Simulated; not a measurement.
# NiSnBi, PBE with spin-orbit coupling: a self-consistent calculation at fixed positions

Program: an electronic-structure code (development build), plane waves with its own PAW datasets. The cell is a known structure type with other elements put in, then strained and with its atoms displaced. It was generated, and needn't be a real material.

## Input

Lengths are in Å, energies in eV and positions fractional. Keys for the starting density, mixing and convergence are left out.

```yaml
crystal:
  lattice:
    - [0.008031, 3.360073, 3.290178]
    - [3.205738, 0.072567, 3.225642]
    - [3.370998, 3.460797, -0.092693]
  atoms:
    - { symbol: Ni, position: [0.012027, 0.03243, 0.941779], spin: 2, spin_axis: [0.69762, 0.71621, -0.01918] }
    - { symbol: Sn, position: [0.238348, 0.219783, 0.257116] }
    - { symbol: Bi, position: [0.754658, 0.763372, 0.755082] }
kpoints:
  mp_grid: { grid: [5, 5, 5], shift: [0.0, 0.5, 0.0] }
magnetization:
  noncollinear: true
  spin_orbit: true
scf:
  occupations: { method: fermi_dirac }
hamiltonian:
  pseudopotentials: { kind: paw_fr }
  xc: pbe
basis:
  ecutwfc: 420
```

## Result

- Free energy: -24304.6413 eV per cell, -8101.5471 eV per atom (its zero depends on the PAW datasets)
- Energy extrapolated to zero smearing: -24304.6136 eV per cell
- Valence electrons: 47
- k-points at the start of the run: 125
- Spin: spinor wavefunctions, with every site's spin moment under 0.01 μB

Electrons near each atom are the smooth valence density's integral over a sphere (radii in Å: Ni 1.38, Sn 1.40, Bi 1.40). The spheres may overlap, only waves up to 11 Å⁻¹ are summed, and the values aren't ionic charges.

| Atom | Electrons |
|---|---|
| Ni 1 | 17.47 |
| Sn 2 | 12.16 |
| Bi 3 | 12.89 |

Long-wave Fourier components of the smooth valence density, as its integral over the cell times exp(-iG·r), in electrons:

| h k l | d, Å | Re | Im |
|---|---|---|---|
| 0 0 1 | 3.972 | 14.1 | 5.63 |
| 1 1 1 | 3.825 | 11.5 | 1.05 |
| 1 0 0 | 3.817 | 16.0 | -1.00 |
| 0 1 0 | 3.715 | 17.2 | -2.81 |
| 1 0 1 | 3.371 | -4.01 | 4.40 |
| 1 1 0 | 3.301 | -3.45 | -5.22 |
| 0 1 1 | 3.278 | -3.23 | 2.03 |
| 1 1 2 | 2.413 | 23.1 | 5.35 |
| 1 0 -1 | 2.383 | 23.1 | -4.34 |
| 0 1 -1 | 2.366 | 22.0 | -5.24 |
| 2 1 1 | 2.351 | 23.6 | 0.96 |
| 1 -1 0 | 2.292 | 23.2 | 1.07 |
| 1 2 1 | 2.273 | 22.4 | -0.16 |
| 1 0 2 | 2.067 | 8.15 | 7.38 |

This state isn't known to be the ground state.
